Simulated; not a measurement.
# Bi2O4BrEr, r2SCAN: a self-consistent calculation at fixed positions

Program: an electronic-structure code (development build), plane waves with its own PAW datasets. The cell is strained, with displaced atoms. It was generated, and needn't be a real material.

## Input

Lengths are in Å, energies in eV and positions fractional. Keys for the starting density, mixing and convergence are left out.

```yaml
crystal:
  lattice:
    - [3.813111, 0.00059, 0.000273]
    - [0.00059, 3.812529, -0.000181]
    - [0.000646, -0.000429, 9.028699]
  atoms:
    - { symbol: Bi, position: [0.545266, 0.532755, 0.723003] }
    - { symbol: Bi, position: [0.494294, 0.464603, 0.241983] }
    - { symbol: O, position: [0.506079, 0.009983, 0.835421] }
    - { symbol: O, position: [0.024019, 0.493991, 0.848239] }
    - { symbol: O, position: [0.513929, 0.001527, 0.149398] }
    - { symbol: O, position: [0.994685, 0.476199, 0.172282] }
    - { symbol: Br, position: [0.033346, 0.933813, 0.491103] }
    - { symbol: Er, position: [0.95674, 0.974382, 0.007534] }
kpoints:
  mp_grid: { grid: [5, 5, 2], shift: [0.0, 0.0, 0.0] }
magnetization:
  spin_polarized: false
scf:
  occupations: { method: gaussian, width: 0.2914 }
  lower_state_search: standard
hamiltonian:
  pseudopotentials: { kind: paw }
  xc: r2scan
basis:
  ecutwfc: 500
```

## Result

- Free energy: -41989.5069 eV per cell, -5248.6884 eV per atom (its zero depends on the PAW datasets)
- Energy extrapolated to zero smearing: -41989.2716 eV per cell
- Valence electrons: 83
- k-points at the start of the run: 26
- Spin: not polarised

Electrons near each atom are the smooth valence density's integral over a sphere (radii in Å: Bi 1.40, O 0.95, Br 1.40, Er 1.40). The spheres may overlap, only waves up to 11 Å⁻¹ are summed, and the values aren't ionic charges.

| Atom | Electrons |
|---|---|
| Bi 1 | 12.82 |
| Bi 2 | 13.28 |
| O 3 | 5.76 |
| O 4 | 5.73 |
| O 5 | 5.90 |
| O 6 | 5.89 |
| Br 7 | 6.12 |
| Er 8 | 20.05 |

Long-wave Fourier components of the smooth valence density, as its integral over the cell times exp(-iG·r), in electrons:

| h k l | d, Å | Re | Im |
|---|---|---|---|
| 0 0 1 | 9.029 | 25.1 | -1.56 |
| 0 0 2 | 4.514 | -7.43 | -5.47 |
| 1 0 0 | 3.813 | 1.07 | 5.97 |
| 0 1 0 | 3.812 | 1.30 | 2.84 |
| 1 0 1 | 3.513 | 10.8 | 3.49 |
| 1 0 -1 | 3.513 | 14.2 | 5.67 |
| 0 1 -1 | 3.512 | 17.6 | 0.23 |
| 0 1 1 | 3.512 | 9.93 | -0.27 |
| 0 0 3 | 3.010 | -3.52 | -1.09 |
| 1 0 2 | 2.913 | 32.4 | 4.40 |
| 0 1 -2 | 2.913 | 31.1 | 2.88 |
| 1 0 -2 | 2.913 | 28.2 | -1.53 |
| 0 1 2 | 2.913 | 31.6 | 5.39 |
| 1 1 0 | 2.696 | 10.6 | 5.17 |

This state isn't known to be the ground state.
